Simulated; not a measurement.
# Au3Pr3In3, a composed functional: a self-consistent calculation at fixed positions

Program: an electronic-structure code (development build), plane waves with its own PAW datasets. The cell matches entry 1510195 of the Crystallography Open Database, at 1.022 times its volume per atom.

## Input

Lengths are in Å, energies in eV and positions fractional. Keys for the starting density, mixing and convergence are left out.

```yaml
crystal:
  lattice:
    - [7.75741142, 0.0, 0.0]
    - [-3.87870571, 6.71811978, 0.0]
    - [0.0, 0.0, 4.22627804]
  atoms:
    - { symbol: Au, position: [0.3333, 0.6667, 0.0] }
    - { symbol: Au, position: [0.6667, 0.3333, 0.0] }
    - { symbol: Au, position: [0.0, 0.0, 0.5] }
    - { symbol: Pr, position: [0.585, 0.0, 0.5] }
    - { symbol: Pr, position: [0.415, 0.415, 0.5] }
    - { symbol: Pr, position: [0.0, 0.585, 0.5] }
    - { symbol: In, position: [0.245, 0.0, 0.0] }
    - { symbol: In, position: [0.755, 0.755, 0.0] }
    - { symbol: In, position: [0.0, 0.245, 0.0] }
kpoints:
  mp_grid: { grid: [3, 3, 4], shift: [0.0, 0.0, 0.0] }
magnetization:
  spin_polarized: false
scf:
  occupations: { method: cold, width: 0.0429 }
  lower_state_search: "off"
hamiltonian:
  pseudopotentials: { kind: paw }
  xc: { exchange: { rpbe: 0.36, pbe: 0.64 }, correlation: pbe }
basis:
  ecutwfc: 420
```

## Result

- Free energy: -77083.9216 eV per cell, -8564.8802 eV per atom (its zero depends on the PAW datasets)
- Energy extrapolated to zero smearing: -77083.9143 eV per cell
- Valence electrons: 135
- k-points at the start of the run: 12
- Spin: not polarised

Electrons near each atom are the smooth valence density's integral over a sphere (radii in Å: Au 1.40, Pr 1.40, In 1.40). The spheres may overlap, only waves up to 11 Å⁻¹ are summed, and the values aren't ionic charges.

| Atom | Electrons |
|---|---|
| Au 1 | 17.90 |
| Au 2 | 17.90 |
| Au 3 | 17.95 |
| Pr 4 | 10.39 |
| Pr 5 | 10.39 |
| Pr 6 | 10.39 |
| In 7 | 11.52 |
| In 8 | 11.52 |
| In 9 | 11.52 |

Long-wave Fourier components of the smooth valence density, as its integral over the cell times exp(-iG·r), in electrons:

| h k l | d, Å | Re | Im |
|---|---|---|---|
| 0 1 0 | 6.718 | 4.46 | 0.00 |
| 1 0 0 | 6.718 | 4.46 | 0.00 |
| 1 -1 0 | 6.718 | 4.44 | 0.00 |
| 0 0 1 | 4.226 | 19.2 | 0.00 |
| 1 1 0 | 3.879 | 24.4 | -3.45 |
| 1 -2 0 | 3.879 | 24.4 | -3.45 |
| 2 -1 0 | 3.879 | 24.4 | 3.45 |
| 0 1 1 | 3.577 | -12.6 | 0.00 |
| 0 1 -1 | 3.577 | -12.6 | 0.00 |
| 1 0 1 | 3.577 | -12.6 | 0.00 |
| 1 0 -1 | 3.577 | -12.6 | 0.00 |
| 1 -1 1 | 3.577 | -12.6 | 0.00 |
| 1 -1 -1 | 3.577 | -12.6 | 0.00 |
| 0 2 0 | 3.359 | 4.32 | 0.00 |

This state isn't known to be the ground state.
